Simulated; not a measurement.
# Pb9Hg3, r2SCAN: a self-consistent calculation at fixed positions

Program: an electronic-structure code (development build), plane waves with its own PAW datasets. The cell is a slab in vacuum. It was generated, and needn't be a real material.

## Input

Lengths are in Å, energies in eV and positions fractional. Keys for the starting density, mixing and convergence are left out.

```yaml
crystal:
  lattice:
    - [4.857288, 0.0, 0.0]
    - [0.318591, -6.993849, 0.0]
    - [0.0, 0.0, 19.423335]
  atoms:
    - { symbol: Pb, position: [0.476696, 0.624231, 0.041685] }
    - { symbol: Pb, position: [0.526884, 0.077365, 0.205656] }
    - { symbol: Pb, position: [0.538608, 0.611165, 0.40957] }
    - { symbol: Pb, position: [0.533671, 0.135762, 0.042998] }
    - { symbol: Pb, position: [0.473707, 0.621605, 0.227377] }
    - { symbol: Pb, position: [0.555556, 0.113627, 0.405072] }
    - { symbol: Pb, position: [0.014288, 0.828264, 0.136504] }
    - { symbol: Pb, position: [0.031127, 0.37865, 0.308523] }
    - { symbol: Pb, position: [0.019281, 0.81401, 0.49236] }
    - { symbol: Hg, position: [0.030168, 0.37644, 0.138563] }
    - { symbol: Hg, position: [0.047436, 0.829624, 0.318988] }
    - { symbol: Hg, position: [0.003889, 0.35803, 0.503204] }
kpoints:
  mp_grid: { grid: [4, 3, 1], shift: [0.5, 0.0, 0.0] }
magnetization:
  spin_polarized: false
scf:
  occupations: { method: gaussian, width: 0.0499 }
  lower_state_search: "off"
hamiltonian:
  pseudopotentials: { kind: paw }
  xc: r2scan
basis:
  ecutwfc: 500
```

## Result

- Free energy: -148768.5228 eV per cell, -12397.3769 eV per atom (its zero depends on the PAW datasets)
- Energy extrapolated to zero smearing: -148768.5175 eV per cell
- Valence electrons: 186
- k-points at the start of the run: 6
- Spin: not polarised

Electrons near each atom are the smooth valence density's integral over a sphere (radii in Å: Pb 1.40, Hg 1.40). The spheres may overlap, only waves up to 11 Å⁻¹ are summed, and the values aren't ionic charges.

| Atom | Electrons |
|---|---|
| Pb 1 | 11.90 |
| Pb 2 | 11.96 |
| Pb 3 | 11.98 |
| Pb 4 | 11.89 |
| Pb 5 | 12.01 |
| Pb 6 | 11.89 |
| Pb 7 | 12.01 |
| Pb 8 | 11.93 |
| Pb 9 | 11.91 |
| Hg 10 | 18.53 |
| Hg 11 | 18.56 |
| Hg 12 | 18.51 |

Long-wave Fourier components of the smooth valence density, as its integral over the cell times exp(-iG·r), in electrons:

| h k l | d, Å | Re | Im |
|---|---|---|---|
| 0 0 1 | 19.423 | -15.7 | -106 |
| 0 0 2 | 9.712 | 14.1 | -7.80 |
| 0 1 0 | 6.994 | -12.7 | 4.58 |
| 0 1 1 | 6.580 | 11.0 | 0.84 |
| 0 1 -1 | 6.580 | -5.28 | -6.47 |
| 0 0 3 | 6.474 | -20.3 | -27.7 |
| 0 1 2 | 5.675 | -16.7 | -3.80 |
| 0 1 -2 | 5.675 | 4.50 | -15.3 |
| 0 0 4 | 4.856 | 8.92 | -5.57 |
| 1 0 0 | 4.852 | 17.7 | -5.72 |
| 0 1 3 | 4.751 | 6.19 | 12.8 |
| 0 1 -3 | 4.751 | 12.1 | 11.8 |
| 1 0 1 | 4.708 | -33.0 | -9.80 |
| 1 0 -1 | 4.708 | -21.4 | 5.04 |

This state isn't known to be the ground state.
